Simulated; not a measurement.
# ScRh3, r2SCAN: a self-consistent calculation at fixed positions

Program: an electronic-structure code (development build), plane waves with its own PAW datasets. The cell is a known structure type with other elements put in, at an estimated volume. It was generated, and needn't be a real material.

## Input

Lengths are in Å, energies in eV and positions fractional. Keys for the starting density, mixing and convergence are left out.

```yaml
crystal:
  lattice:
    - [3.99233721, 0.0, 0.0]
    - [0.0, 3.99233721, 0.0]
    - [0.0, 0.0, 3.99233721]
  atoms:
    - { symbol: Sc, position: [0.0, 0.0, 0.0] }
    - { symbol: Rh, position: [0.0, 0.5, 0.5] }
    - { symbol: Rh, position: [0.5, 0.0, 0.5] }
    - { symbol: Rh, position: [0.5, 0.5, 0.0] }
kpoints:
  mp_grid: { grid: [5, 5, 5], shift: [0.0, 0.0, 0.0] }
magnetization:
  spin_polarized: false
scf:
  occupations: { method: fermi_dirac, width: 0.0481 }
  lower_state_search: "off"
hamiltonian:
  pseudopotentials: { kind: paw }
  xc: r2scan
basis:
  ecutwfc: 500
```

## Result

- Free energy: -21388.8235 eV per cell, -5347.2059 eV per atom (its zero depends on the PAW datasets)
- Energy extrapolated to zero smearing: -21388.8080 eV per cell
- Valence electrons: 62
- k-points at the start of the run: 10
- Spin: not polarised

Electrons near each atom are the smooth valence density's integral over a sphere (radii in Å: Sc 1.40, Rh 1.40). The spheres may overlap, only waves up to 11 Å⁻¹ are summed, and the values aren't ionic charges.

| Atom | Electrons |
|---|---|
| Sc 1 | 9.68 |
| Rh 2 | 16.26 |
| Rh 3 | 16.26 |
| Rh 4 | 16.26 |

Long-wave Fourier components of the smooth valence density, as its integral over the cell times exp(-iG·r), in electrons:

| h k l | d, Å | Re | Im |
|---|---|---|---|
| 0 0 1 | 3.992 | -5.22 | 0.00 |
| 0 1 0 | 3.992 | -5.22 | 0.00 |
| 1 0 0 | 3.992 | -5.22 | 0.00 |
| 0 1 1 | 2.823 | -4.20 | 0.00 |
| 0 1 -1 | 2.823 | -4.20 | 0.00 |
| 1 0 1 | 2.823 | -4.20 | 0.00 |
| 1 0 -1 | 2.823 | -4.20 | 0.00 |
| 1 1 0 | 2.823 | -4.20 | 0.00 |
| 1 -1 0 | 2.823 | -4.20 | 0.00 |
| 1 1 1 | 2.305 | 29.2 | 0.00 |
| 1 1 -1 | 2.305 | 29.2 | 0.00 |
| 1 -1 1 | 2.305 | 29.2 | 0.00 |
| 1 -1 -1 | 2.305 | 29.2 | 0.00 |
| 0 0 2 | 1.996 | 23.9 | 0.00 |

This state isn't known to be the ground state.
